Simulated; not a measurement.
# Si2Cd2Sn4, PBE with spin-orbit coupling: a self-consistent calculation at fixed positions

Program: an electronic-structure code (development build), plane waves with its own PAW datasets. The cell is a known structure type with other elements put in, at an estimated volume. It was generated, and needn't be a real material.

## Input

Lengths are in Å, energies in eV and positions fractional. Keys for the starting density, mixing and convergence are left out.

```yaml
crystal:
  lattice:
    - [0.0, 6.144907, 0.0]
    - [6.144907, 0.0, 0.0]
    - [3.072454, 3.072454, -5.764197]
  atoms:
    - { symbol: Si, position: [0.5, 0.5, 0.0] }
    - { symbol: Si, position: [0.25, 0.75, 0.5] }
    - { symbol: Cd, position: [0.0, 0.0, 0.0] }
    - { symbol: Cd, position: [0.75, 0.25, 0.5] }
    - { symbol: Sn, position: [0.375, 0.4089, 0.75] }
    - { symbol: Sn, position: [0.5911, 0.125, 0.25] }
    - { symbol: Sn, position: [0.875, 0.8411, 0.75] }
    - { symbol: Sn, position: [0.1589, 0.625, 0.25] }
kpoints:
  mp_grid: { grid: [4, 4, 3], shift: [0.5, 0.5, 0.0] }
magnetization:
  noncollinear: true
  spin_orbit: true
scf:
  occupations: { method: cold, width: 0.0287 }
hamiltonian:
  pseudopotentials: { kind: paw_fr }
  xc: pbe
basis:
  ecutwfc: 420
```

## Result

- Free energy: -41888.3782 eV per cell, -5236.0473 eV per atom (its zero depends on the PAW datasets)
- Energy extrapolated to zero smearing: -41888.3781 eV per cell
- Valence electrons: 104
- k-points at the start of the run: 16
- Spin: spinor wavefunctions, with every site's spin moment under 0.01 μB

Electrons near each atom are the smooth valence density's integral over a sphere (radii in Å: Si 1.40, Cd 1.40, Sn 1.40). The spheres may overlap, only waves up to 11 Å⁻¹ are summed, and the values aren't ionic charges.

| Atom | Electrons |
|---|---|
| Si 1 | 3.54 |
| Si 2 | 3.54 |
| Cd 3 | 18.88 |
| Cd 4 | 18.88 |
| Sn 5 | 12.43 |
| Sn 6 | 12.43 |
| Sn 7 | 12.43 |
| Sn 8 | 12.43 |

Long-wave Fourier components of the smooth valence density, as its integral over the cell times exp(-iG·r), in electrons:

| h k l | d, Å | Re | Im |
|---|---|---|---|
| 0 1 0 | 5.423 | 11.3 | -11.3 |
| 1 0 0 | 5.423 | 11.3 | 11.3 |
| 0 1 1 | 5.423 | 11.3 | 11.3 |
| 1 0 1 | 5.423 | 11.3 | -11.3 |
| 1 1 0 | 3.470 | 32.5 | 35.7 |
| 1 -1 1 | 3.470 | 32.5 | 35.7 |
| 1 -1 -1 | 3.470 | 32.5 | -35.7 |
| 1 1 2 | 3.470 | 32.5 | -35.7 |
| 0 1 -1 | 3.258 | 15.4 | 15.4 |
| 1 0 -1 | 3.258 | 15.4 | -15.4 |
| 0 1 2 | 3.258 | 15.4 | -15.4 |
| 1 0 2 | 3.258 | 15.4 | 15.4 |
| 0 2 1 | 3.072 | -2.21 | 0.00 |
| 2 0 1 | 3.072 | -2.21 | 0.00 |

This state isn't known to be the ground state.
